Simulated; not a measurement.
# Zn2Th, a composed functional: a self-consistent calculation at fixed positions

Program: an electronic-structure code (development build), plane waves with its own PAW datasets. The cell is strained, with displaced atoms. It was generated, and needn't be a real material.

## Input

Lengths are in Å, energies in eV and positions fractional. Keys for the starting density, mixing and convergence are left out.

```yaml
crystal:
  lattice:
    - [4.405246, 0.017689, 0.03927]
    - [-2.187304, 4.047701, -0.019905]
    - [0.032467, -0.000258, 3.63113]
  atoms:
    - { symbol: Zn, position: [0.336273, 0.667687, 0.504428] }
    - { symbol: Zn, position: [0.668605, 0.340486, 0.500427] }
    - { symbol: Th, position: [0.010293, 0.997813, 0.995544] }
kpoints:
  mp_grid: { grid: [5, 5, 5], shift: [0.0, 0.0, 0.0] }
magnetization:
  spin_polarized: false
scf:
  occupations: { method: fermi_dirac }
  lower_state_search: "off"
hamiltonian:
  pseudopotentials: { kind: paw }
  xc: { exchange: { rpw86: 0.32, pbe: 0.68 }, correlation: pbe }
basis:
  ecutwfc: 420
```

## Result

- Free energy: -19922.2908 eV per cell, -6640.7636 eV per atom (its zero depends on the PAW datasets)
- Energy extrapolated to zero smearing: -19922.2363 eV per cell
- Valence electrons: 36
- k-points at the start of the run: 63
- Spin: not polarised

Electrons near each atom are the smooth valence density's integral over a sphere (radii in Å: Zn 1.40, Th 1.40). The spheres may overlap, only waves up to 11 Å⁻¹ are summed, and the values aren't ionic charges.

| Atom | Electrons |
|---|---|
| Zn 1 | 11.41 |
| Zn 2 | 11.40 |
| Th 3 | 8.58 |

Long-wave Fourier components of the smooth valence density, as the integral over the cell of the density times exp(-iG·r), in electrons:

| h k l | d, Å | Re | Im |
|---|---|---|---|
| 0 1 0 | 4.056 | -3.89 | 0.35 |
| 1 0 0 | 3.884 | -3.81 | -0.24 |
| 1 -1 0 | 3.858 | -3.42 | -0.56 |
| 0 0 1 | 3.631 | -13.3 | 0.44 |
| 0 1 -1 | 2.706 | 11.3 | -0.13 |
| 0 1 1 | 2.705 | 10.9 | -0.21 |
| 1 0 1 | 2.673 | 10.9 | -0.35 |
| 1 -1 1 | 2.665 | 10.2 | -0.17 |
| 1 0 -1 | 2.632 | 10.4 | -0.25 |
| 1 -1 -1 | 2.624 | 10.3 | -0.08 |
| 1 1 0 | 2.313 | 16.1 | -0.68 |
| 1 -2 0 | 2.297 | 15.9 | 0.34 |
| 2 -1 0 | 2.202 | 15.2 | -0.30 |
| 0 2 0 | 2.028 | -4.76 | 0.34 |

This state isn't known to be the ground state.
